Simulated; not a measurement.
# CaB2As2, r2SCAN: a self-consistent calculation at fixed positions

Program: an electronic-structure code (development build), plane waves with its own PAW datasets. The cell is a known structure type with other elements put in, then strained and with its atoms displaced. It was generated, and needn't be a real material.

## Input

Lengths are in Å, energies in eV and positions fractional. Keys for the starting density, mixing and convergence are left out.

```yaml
crystal:
  lattice:
    - [2.126732, 3.460317, 0.039164]
    - [-1.888143, 3.322568, 0.030402]
    - [0.014395, 0.065984, 6.493231]
  atoms:
    - { symbol: Ca, position: [0.961733, 0.946816, 0.994359] }
    - { symbol: B, position: [0.279146, 0.429441, 0.597885] }
    - { symbol: B, position: [0.582123, 0.67878, 0.353937] }
    - { symbol: As, position: [0.341184, 0.346718, 0.199406] }
    - { symbol: As, position: [0.681371, 0.649906, 0.763342] }
kpoints:
  mp_grid: { grid: [5, 5, 3], shift: [0.5, 0.5, 0.5] }
magnetization:
  spin_polarized: false
scf:
  occupations: { method: fermi_dirac }
  lower_state_search: "off"
hamiltonian:
  pseudopotentials: { kind: paw }
  xc: r2scan
basis:
  ecutwfc: 500
```

## Result

- Free energy: -11858.7220 eV per cell, -2371.7444 eV per atom (its zero depends on the PAW datasets)
- Energy extrapolated to zero smearing: -11858.6857 eV per cell
- Valence electrons: 46
- k-points at the start of the run: 38
- Spin: not polarised

Electrons near each atom are the smooth valence density's integral over a sphere (radii in Å: Ca 1.40, B 1.15, As 1.40). The spheres may overlap, only waves up to 11 Å⁻¹ are summed, and the values aren't ionic charges.

| Atom | Electrons |
|---|---|
| Ca 1 | 8.90 |
| B 2 | 2.17 |
| B 3 | 2.25 |
| As 4 | 14.25 |
| As 5 | 14.11 |

Long-wave Fourier components of the smooth valence density, as its integral over the cell times exp(-iG·r), in electrons:

| h k l | d, Å | Re | Im |
|---|---|---|---|
| 0 0 1 | 6.492 | 10.4 | 0.40 |
| 1 0 0 | 3.558 | -6.10 | 1.60 |
| 1 1 0 | 3.385 | -4.76 | 3.95 |
| 0 1 0 | 3.348 | -8.64 | 2.54 |
| 0 0 2 | 3.246 | -12.8 | -4.04 |
| 1 0 1 | 3.138 | -12.0 | 2.08 |
| 1 0 -1 | 3.103 | 20.7 | -1.85 |
| 1 1 1 | 3.027 | 19.3 | 3.85 |
| 0 1 1 | 2.985 | -10.6 | -0.68 |
| 1 1 -1 | 2.977 | -12.3 | 6.24 |
| 0 1 -1 | 2.967 | 18.8 | 0.12 |
| 1 0 2 | 2.414 | 4.99 | 0.82 |
| 1 0 -2 | 2.382 | 18.3 | -3.08 |
| 1 1 2 | 2.367 | 17.4 | 5.35 |

This state isn't known to be the ground state.
